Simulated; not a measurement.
# CAlH3, PBE: a self-consistent calculation at fixed positions

Program: an electronic-structure code (development build), plane waves with its own PAW datasets. The system is an isolated atom, molecule or cluster in a periodic box.

## Input

Lengths are in Å, energies in eV and positions fractional. Keys for the starting density, mixing and convergence are left out.

```yaml
crystal:
  lattice:
    - [8.396265, 0.0, 0.0]
    - [0.0, 9.502254, 0.0]
    - [0.0, 0.0, 10.807057]
  atoms:
    - { symbol: C, position: [0.508951664, 0.45882403, 0.600891817] }
    - { symbol: Al, position: [0.553560176, 0.539542332, 0.468282278] }
    - { symbol: H, position: [0.56299584, 0.373398255, 0.620724313] }
    - { symbol: H, position: [0.42258377, 0.509764553, 0.671684436] }
    - { symbol: H, position: [0.57741623, 0.626601745, 0.328315564] }
kpoints:
  mp_grid: { grid: [1, 1, 1], shift: [0.0, 0.0, 0.0] }
magnetization:
  spin_polarized: false
scf:
  occupations: { method: fermi_dirac }
  lower_state_search: "off"
hamiltonian:
  pseudopotentials: { kind: paw }
  xc: pbe
basis:
  ecutwfc: 420
```

## Result

- Free energy: -831.9289 eV per cell, -166.3858 eV per atom (its zero depends on the PAW datasets)
- Energy extrapolated to zero smearing: -831.9289 eV per cell
- Valence electrons: 10
- k-points at the start of the run: 1
- Spin: not polarised

Electrons near each atom are the smooth valence density's integral over a sphere (radii in Å: C 1.06, Al 1.40, H 0.66). The spheres may overlap, only waves up to 11 Å⁻¹ are summed, and the values aren't ionic charges.

| Atom | Electrons |
|---|---|
| C 1 | 4.35 |
| Al 2 | 2.53 |
| H 3 | 1.05 |
| H 4 | 0.76 |
| H 5 | 0.60 |

Long-wave Fourier components of the smooth valence density, as its integral over the cell times exp(-iG·r), in electrons:

| h k l | d, Å | Re | Im |
|---|---|---|---|
| 0 0 1 | 10.807 | -7.23 | 2.59 |
| 0 1 0 | 9.502 | -8.46 | -0.37 |
| 1 0 0 | 8.396 | -8.59 | 1.32 |
| 0 1 1 | 7.136 | 7.87 | -2.05 |
| 0 1 -1 | 7.136 | 4.45 | 2.99 |
| 1 0 1 | 6.630 | 6.66 | -3.40 |
| 1 0 -1 | 6.630 | 5.79 | 1.41 |
| 1 1 0 | 6.292 | 6.99 | -0.46 |
| 1 -1 0 | 6.292 | 7.62 | -1.42 |
| 1 1 1 | 5.438 | -6.98 | 3.03 |
| 1 1 -1 | 5.438 | -3.32 | -2.61 |
| 1 -1 1 | 5.438 | -4.38 | 3.10 |
| 1 -1 -1 | 5.438 | -6.65 | -0.55 |
| 0 0 2 | 5.404 | 1.61 | -3.74 |

This state isn't known to be the ground state.
